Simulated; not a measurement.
# NiSi4P4B6, a composed functional: a self-consistent calculation at fixed positions

Program: an electronic-structure code (development build), plane waves with its own PAW datasets. The cell is a stack of two films. It was generated, and needn't be a real material.

## Input

Lengths are in Å, energies in eV and positions fractional. Keys for the starting density, mixing and convergence are left out.

```yaml
crystal:
  lattice:
    - [6.196122, 0.081901, 0.096853]
    - [2.622411, 5.090049, -0.047344]
    - [0.119111, -0.133772, 7.569243]
  atoms:
    - { symbol: Ni, position: [0.758897, 0.527283, 0.05276] }
    - { symbol: Si, position: [0.962852, 0.939326, 0.343068] }
    - { symbol: P, position: [0.04866, 0.158699, 0.118741] }
    - { symbol: P, position: [0.86739, 0.265008, 0.579423] }
    - { symbol: P, position: [0.243752, 0.566619, 0.440332] }
    - { symbol: P, position: [0.669673, 0.824065, 0.273189] }
    - { symbol: Si, position: [0.559834, 0.675439, 0.497632] }
    - { symbol: Si, position: [0.381295, 0.239514, 0.175014] }
    - { symbol: B, position: [0.878727, 0.831579, 0.869749] }
    - { symbol: B, position: [0.173928, 0.534545, 0.856219] }
    - { symbol: B, position: [0.602697, 0.966261, 0.738889] }
    - { symbol: B, position: [0.332572, 0.258973, 0.730851] }
    - { symbol: B, position: [0.174213, 0.822647, 0.852515] }
    - { symbol: B, position: [0.339938, 0.967346, 0.725051] }
    - { symbol: Si, position: [0.748674, 0.412779, 0.788881] }
kpoints:
  mp_grid: { grid: [4, 4, 3], shift: [0.0, 0.5, 0.0] }
magnetization:
  spin_polarized: false
scf:
  occupations: { method: cold, width: 0.0139 }
  lower_state_search: "off"
hamiltonian:
  pseudopotentials: { kind: paw }
  xc: { exchange: rpbe, correlation: vwn5 }
basis:
  ecutwfc: 420
```

## Result

- Free energy: -12541.4164 eV per cell, -836.0944 eV per atom (its zero depends on the PAW datasets)
- Energy extrapolated to zero smearing: -12541.4160 eV per cell
- Valence electrons: 72
- k-points at the start of the run: 24
- Spin: not polarised

Electrons near each atom are the smooth valence density's integral over a sphere (radii in Å: Ni 1.38, Si 1.40, P 1.39, B 1.15). The spheres may overlap, only waves up to 11 Å⁻¹ are summed, and the values aren't ionic charges.

| Atom | Electrons |
|---|---|
| Ni 1 | 18.01 |
| Si 2 | 3.61 |
| P 3 | 4.73 |
| P 4 | 5.17 |
| P 5 | 4.62 |
| P 6 | 4.98 |
| Si 7 | 3.63 |
| Si 8 | 3.15 |
| B 9 | 2.74 |
| B 10 | 3.04 |
| B 11 | 3.00 |
| B 12 | 3.10 |
| B 13 | 2.90 |
| B 14 | 3.19 |
| Si 15 | 4.07 |

Long-wave Fourier components of the smooth valence density, as its integral over the cell times exp(-iG·r), in electrons:

| h k l | d, Å | Re | Im |
|---|---|---|---|
| 0 0 1 | 7.563 | 12.4 | -0.55 |
| 1 0 0 | 5.467 | 2.92 | 14.7 |
| 1 1 0 | 5.091 | -4.41 | -15.6 |
| 0 1 0 | 5.053 | -12.7 | 3.34 |
| 1 0 1 | 4.526 | 10.2 | 11.2 |
| 1 0 -1 | 4.340 | -2.19 | 13.8 |
| 0 1 -1 | 4.272 | -13.3 | -2.72 |
| 1 1 1 | 4.234 | -9.60 | -11.0 |
| 1 1 -1 | 4.213 | -1.51 | -14.4 |
| 0 1 1 | 4.134 | -9.82 | 4.81 |
| 0 0 2 | 3.781 | 4.76 | -6.36 |
| 1 0 2 | 3.176 | 13.3 | 11.5 |
| 2 1 0 | 3.087 | 22.8 | -4.58 |
| 0 1 -2 | 3.080 | -8.65 | -4.44 |

This state isn't known to be the ground state.
